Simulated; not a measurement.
# Bi2O9PbCo2, a composed functional: a self-consistent calculation at fixed positions

Program: an electronic-structure code (development build), plane waves with its own PAW datasets. The cell is a known structure type with other elements put in, at an estimated volume. It was generated, and needn't be a real material.

## Input

Lengths are in Å, energies in eV and positions fractional. Keys for the starting density, mixing and convergence are left out.

```yaml
crystal:
  lattice:
    - [-2.67500241, 2.68036034, 0.0]
    - [2.67500241, 0.0, 12.43496251]
    - [2.67500241, 2.68036034, 0.0]
  atoms:
    - { symbol: Bi, position: [0.202, 0.404, 0.798] }
    - { symbol: Bi, position: [0.798, 0.596, 0.202] }
    - { symbol: O, position: [0.25, 0.5, 0.25] }
    - { symbol: O, position: [0.5, 0.0, 0.5] }
    - { symbol: Pb, position: [0.0, 0.0, 0.0] }
    - { symbol: O, position: [0.088, 0.176, 0.412] }
    - { symbol: O, position: [0.412, 0.824, 0.088] }
    - { symbol: Co, position: [0.412, 0.824, 0.588] }
    - { symbol: Co, position: [0.588, 0.176, 0.412] }
    - { symbol: O, position: [0.324, 0.648, 0.676] }
    - { symbol: O, position: [0.676, 0.352, 0.324] }
    - { symbol: O, position: [0.912, 0.824, 0.588] }
    - { symbol: O, position: [0.588, 0.176, 0.912] }
    - { symbol: O, position: [0.75, 0.5, 0.75] }
kpoints:
  mp_grid: { grid: [5, 2, 5], shift: [0.0, 0.5, 0.0] }
magnetization:
  spin_polarized: false
scf:
  occupations: { method: fermi_dirac, width: 0.11 }
  lower_state_search: "off"
hamiltonian:
  pseudopotentials: { kind: paw }
  xc: { exchange: { rpw86: 0.73, pbe: 0.27 }, correlation: vwn5 }
basis:
  ecutwfc: 420
```

## Result

- Free energy: -52735.4111 eV per cell, -3766.8151 eV per atom (its zero depends on the PAW datasets)
- Energy extrapolated to zero smearing: -52735.0771 eV per cell
- Valence electrons: 132
- k-points at the start of the run: 15
- Spin: not polarised

Electrons near each atom are the smooth valence density's integral over a sphere (radii in Å: Bi 1.40, O 0.95, Pb 1.40, Co 1.39). The spheres may overlap, only waves up to 11 Å⁻¹ are summed, and the values aren't ionic charges.

| Atom | Electrons |
|---|---|
| Bi 1 | 12.66 |
| Bi 2 | 12.66 |
| O 3 | 5.78 |
| O 4 | 5.56 |
| Pb 5 | 11.69 |
| O 6 | 5.58 |
| O 7 | 5.58 |
| Co 8 | 17.21 |
| Co 9 | 17.21 |
| O 10 | 5.48 |
| O 11 | 5.48 |
| O 12 | 5.58 |
| O 13 | 5.58 |
| O 14 | 5.78 |

Long-wave Fourier components of the smooth valence density, as its integral over the cell times exp(-iG·r), in electrons:

| h k l | d, Å | Re | Im |
|---|---|---|---|
| 0 1 0 | 12.435 | 2.32 | 0.00 |
| 0 2 0 | 6.218 | 2.10 | 0.00 |
| 0 3 0 | 4.145 | -28.9 | 0.00 |
| 0 0 1 | 3.744 | -18.0 | 0.00 |
| 0 1 1 | 3.744 | -18.0 | 0.00 |
| 1 0 0 | 3.744 | -18.0 | 0.00 |
| 1 -1 0 | 3.744 | -18.0 | 0.00 |
| 0 1 -1 | 3.445 | 1.37 | 0.00 |
| 0 2 1 | 3.445 | 1.37 | 0.00 |
| 1 1 0 | 3.445 | 1.37 | 0.00 |
| 1 -2 0 | 3.445 | 1.37 | 0.00 |
| 0 4 0 | 3.109 | -10.7 | 0.00 |
| 0 2 -1 | 3.013 | 35.1 | 0.00 |
| 0 3 1 | 3.013 | 35.1 | 0.00 |

This state isn't known to be the ground state.
